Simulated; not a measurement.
# GaRhLi2F6Br2, revPBE: a self-consistent calculation at fixed positions

Program: an electronic-structure code (development build), plane waves with its own PAW datasets. The cell is a stack of two films. It was generated, and needn't be a real material.

## Input

Lengths are in Å, energies in eV and positions fractional. Keys for the starting density, mixing and convergence are left out.

```yaml
crystal:
  lattice:
    - [4.496526, 0.016739, 0.01598]
    - [-1.818811, -4.013559, 0.023819]
    - [0.040861, -0.084942, 11.392234]
  atoms:
    - { symbol: Ga, position: [0.858412, 0.732151, 0.029424] }
    - { symbol: Rh, position: [0.867973, 0.734238, 0.248741] }
    - { symbol: Li, position: [0.209407, 0.421157, 0.105006] }
    - { symbol: Li, position: [0.546169, 0.063284, 0.17482] }
    - { symbol: F, position: [0.173041, 0.375357, 0.911887] }
    - { symbol: F, position: [0.398433, 0.165579, 0.586244] }
    - { symbol: F, position: [0.709655, 0.831872, 0.750852] }
    - { symbol: F, position: [0.84071, 0.701833, 0.426251] }
    - { symbol: F, position: [0.038971, 0.518102, 0.691623] }
    - { symbol: F, position: [0.516153, 0.041185, 0.370843] }
    - { symbol: Br, position: [0.966043, 0.61231, 0.840992] }
    - { symbol: Br, position: [0.631702, 0.928869, 0.511352] }
kpoints:
  mp_grid: { grid: [5, 5, 2], shift: [0.0, 0.0, 0.5] }
magnetization:
  spin_polarized: false
scf:
  occupations: { method: fermi_dirac }
  lower_state_search: "off"
hamiltonian:
  pseudopotentials: { kind: paw }
  xc: revpbe
basis:
  ecutwfc: 420
```

## Result

- Free energy: -21029.2156 eV per cell, -1752.4346 eV per atom (its zero depends on the PAW datasets)
- Energy extrapolated to zero smearing: -21029.1632 eV per cell
- Valence electrons: 92
- k-points at the start of the run: 25
- Spin: not polarised

Electrons near each atom are the smooth valence density's integral over a sphere (radii in Å: Ga 1.40, Rh 1.40, Li 1.40, F 0.96, Br 1.40). The spheres may overlap, only waves up to 11 Å⁻¹ are summed, and the values aren't ionic charges.

| Atom | Electrons |
|---|---|
| Ga 1 | 12.07 |
| Rh 2 | 16.07 |
| Li 3 | 2.64 |
| Li 4 | 2.70 |
| F 5 | 6.70 |
| F 6 | 6.59 |
| F 7 | 6.60 |
| F 8 | 6.73 |
| F 9 | 6.70 |
| F 10 | 6.68 |
| Br 11 | 6.71 |
| Br 12 | 6.39 |

Long-wave Fourier components of the smooth valence density, as its integral over the cell times exp(-iG·r), in electrons:

| h k l | d, Å | Re | Im |
|---|---|---|---|
| 0 0 1 | 11.391 | -0.39 | -4.48 |
| 0 0 2 | 5.696 | -4.12 | 2.49 |
| 1 0 0 | 4.088 | 14.8 | 21.2 |
| 0 1 0 | 4.006 | -2.20 | 26.2 |
| 1 0 1 | 3.864 | 28.2 | -1.06 |
| 1 0 -1 | 3.833 | 3.90 | -1.73 |
| 0 1 1 | 3.797 | -1.43 | -2.54 |
| 0 0 3 | 3.797 | 6.12 | 0.69 |
| 0 1 -1 | 3.762 | -24.2 | 13.2 |
| 1 -1 0 | 3.745 | 9.36 | -15.0 |
| 1 -1 -1 | 3.560 | 24.5 | 10.9 |
| 1 -1 1 | 3.555 | -4.69 | -3.48 |
| 1 0 2 | 3.341 | -8.33 | -4.91 |
| 1 0 -2 | 3.301 | -3.02 | -7.08 |

This state isn't known to be the ground state.
